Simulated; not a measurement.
# As2Na6, PBE: a self-consistent calculation at fixed positions

Program: an electronic-structure code (development build), plane waves with its own PAW datasets. The cell is a known structure type with other elements put in, at an estimated volume. It was generated, and needn't be a real material.

## Input

Lengths are in Å, energies in eV and positions fractional. Keys for the starting density, mixing and convergence are left out.

```yaml
crystal:
  lattice:
    - [5.206346, 0.0, 0.0]
    - [-2.603173, 4.508832, 0.0]
    - [0.0, 0.0, 9.232393]
  atoms:
    - { symbol: As, position: [0.3333, 0.6667, 0.25] }
    - { symbol: As, position: [0.6666, 0.3333, 0.75] }
    - { symbol: Na, position: [0.0, 0.0, 0.25] }
    - { symbol: Na, position: [0.0, 0.0, 0.75] }
    - { symbol: Na, position: [0.3333, 0.6667, 0.583] }
    - { symbol: Na, position: [0.6666, 0.3333, 0.083] }
    - { symbol: Na, position: [0.3333, 0.6667, 0.917] }
    - { symbol: Na, position: [0.6667, 0.3334, 0.417] }
kpoints:
  mp_grid: { grid: [4, 4, 2], shift: [0.0, 0.0, 0.5] }
magnetization:
  spin_polarized: false
scf:
  occupations: { method: fermi_dirac, width: 0.0571 }
  lower_state_search: "off"
hamiltonian:
  pseudopotentials: { kind: paw }
  xc: pbe
basis:
  ecutwfc: 420
```

## Result

- Free energy: -18634.0730 eV per cell, -2329.2591 eV per atom (its zero depends on the PAW datasets)
- Energy extrapolated to zero smearing: -18634.0729 eV per cell
- Valence electrons: 84
- k-points at the start of the run: 16
- Spin: not polarised

Electrons near each atom are the smooth valence density's integral over a sphere (radii in Å: As 1.40, Na 1.40). The spheres may overlap, only waves up to 11 Å⁻¹ are summed, and the values aren't ionic charges.

| Atom | Electrons |
|---|---|
| As 1 | 13.90 |
| As 2 | 13.90 |
| Na 3 | 8.28 |
| Na 4 | 8.28 |
| Na 5 | 8.23 |
| Na 6 | 8.23 |
| Na 7 | 8.23 |
| Na 8 | 8.23 |

Long-wave Fourier components of the smooth valence density, as its integral over the cell times exp(-iG·r), in electrons:

| h k l | d, Å | Re | Im |
|---|---|---|---|
| 0 0 2 | 4.616 | -25.4 | 0.00 |
| 0 1 0 | 4.509 | -12.6 | 0.00 |
| 1 0 0 | 4.509 | -12.6 | -0.01 |
| 1 -1 0 | 4.509 | -12.6 | -0.01 |
| 0 1 1 | 4.051 | 8.09 | 0.00 |
| 0 1 -1 | 4.051 | -8.08 | 0.00 |
| 1 0 1 | 4.051 | -8.09 | -0.01 |
| 1 0 -1 | 4.051 | 8.08 | 0.00 |
| 1 -1 1 | 4.051 | 8.08 | 0.00 |
| 1 -1 -1 | 4.051 | -8.08 | 0.00 |
| 0 1 2 | 3.225 | -10.1 | 0.00 |
| 0 1 -2 | 3.225 | -10.1 | 0.00 |
| 1 0 2 | 3.225 | -10.1 | 0.01 |
| 1 0 -2 | 3.225 | -10.1 | 0.00 |

This state isn't known to be the ground state.
